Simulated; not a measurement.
# O4Cr2Li2, RPBE with spin-orbit coupling: a self-consistent calculation at fixed positions

Program: an electronic-structure code (development build), plane waves with its own PAW datasets. The cell is a known structure type with other elements put in, at an estimated volume. It was generated, and needn't be a real material.

## Input

Lengths are in Å, energies in eV and positions fractional. Keys for the starting density, mixing and convergence are left out.

```yaml
crystal:
  lattice:
    - [0.0, 4.86557, 0.0]
    - [-1.404572, 0.810929, 4.674589]
    - [1.404572, 0.810929, 4.674589]
  atoms:
    - { symbol: O, position: [0.3866, 0.8402, 0.8402] }
    - { symbol: O, position: [0.8866, 0.3402, 0.3402] }
    - { symbol: O, position: [0.1134, 0.6598, 0.6598] }
    - { symbol: O, position: [0.6134, 0.1598, 0.1598] }
    - { symbol: Cr, position: [0.0, 0.0, 0.0], spin: 3, spin_axis: [0.28387, 0.16389, 0.94475] }
    - { symbol: Cr, position: [0.5, 0.5, 0.5], spin: -3, spin_axis: [0.28387, 0.16389, 0.94475] }
    - { symbol: Li, position: [0.25, 0.25, 0.25] }
    - { symbol: Li, position: [0.75, 0.75, 0.75] }
kpoints:
  mp_grid: { grid: [4, 7, 7], shift: [0.5, 0.5, 0.5] }
magnetization:
  noncollinear: true
  spin_orbit: true
scf:
  occupations: { method: fermi_dirac, width: 0.0127 }
hamiltonian:
  pseudopotentials: { kind: paw_fr }
  xc: rpbe
basis:
  ecutwfc: 420
```

## Result

- Free energy: -9452.7555 eV per cell, -1181.5944 eV per atom (its zero depends on the PAW datasets)
- Energy extrapolated to zero smearing: -9452.7555 eV per cell
- Valence electrons: 58
- k-points at the start of the run: 98
- Spin: spinor wavefunctions
- Total spin moment of the cell: about (0.0, 0.0, 0.0) μB

Electrons near each atom are the smooth valence density's integral over a sphere (radii in Å: O 0.95, Cr 1.40, Li 1.40). The spheres may overlap, only waves up to 11 Å⁻¹ are summed, and the values aren't ionic charges. The spin moments are the program's own, under a smooth weight round each atom that overlaps its neighbours', so an atom can show some of a neighbour's spin and they needn't add up to the total.

| Atom | Electrons | Spin moment (x, y, z), μB |
|---|---|---|
| O 1 | 5.66 | -0.05, 0.00, -0.01 |
| O 2 | 5.66 | 0.05, 0.00, 0.01 |
| O 3 | 5.66 | 0.05, 0.00, 0.01 |
| O 4 | 5.66 | -0.05, 0.00, -0.01 |
| Cr 5 | 13.31 | 2.40, 0.08, 0.40 |
| Cr 6 | 13.31 | -2.40, -0.08, -0.40 |
| Li 7 | 5.84 | 0.00, 0.00, 0.00 |
| Li 8 | 5.84 | 0.00, 0.00, 0.00 |

Long-wave Fourier components of the smooth valence density, as its integral over the cell times exp(-iG·r), in electrons:

| h k l | d, Å | Re | Im |
|---|---|---|---|
| 0 1 1 | 4.675 | 9.11 | 0.00 |
| 1 0 1 | 2.397 | 14.5 | 0.00 |
| 1 1 0 | 2.397 | 14.5 | 0.00 |
| 2 0 0 | 2.397 | 14.5 | 0.00 |
| 0 2 2 | 2.337 | 9.40 | 0.00 |
| 1 0 -1 | 2.298 | 4.81 | 0.00 |
| 1 -1 0 | 2.298 | 4.81 | 0.00 |
| 2 1 1 | 2.298 | 4.80 | 0.00 |
| 1 1 2 | 1.999 | 26.3 | 0.00 |
| 1 2 1 | 1.999 | 26.3 | 0.00 |
| 2 -1 -1 | 1.999 | 26.3 | 0.00 |
| 1 -2 -1 | 1.838 | 16.3 | 0.00 |
| 1 -1 -2 | 1.838 | 16.3 | 0.00 |
| 2 2 2 | 1.838 | 16.3 | 0.00 |

This state isn't known to be the ground state.
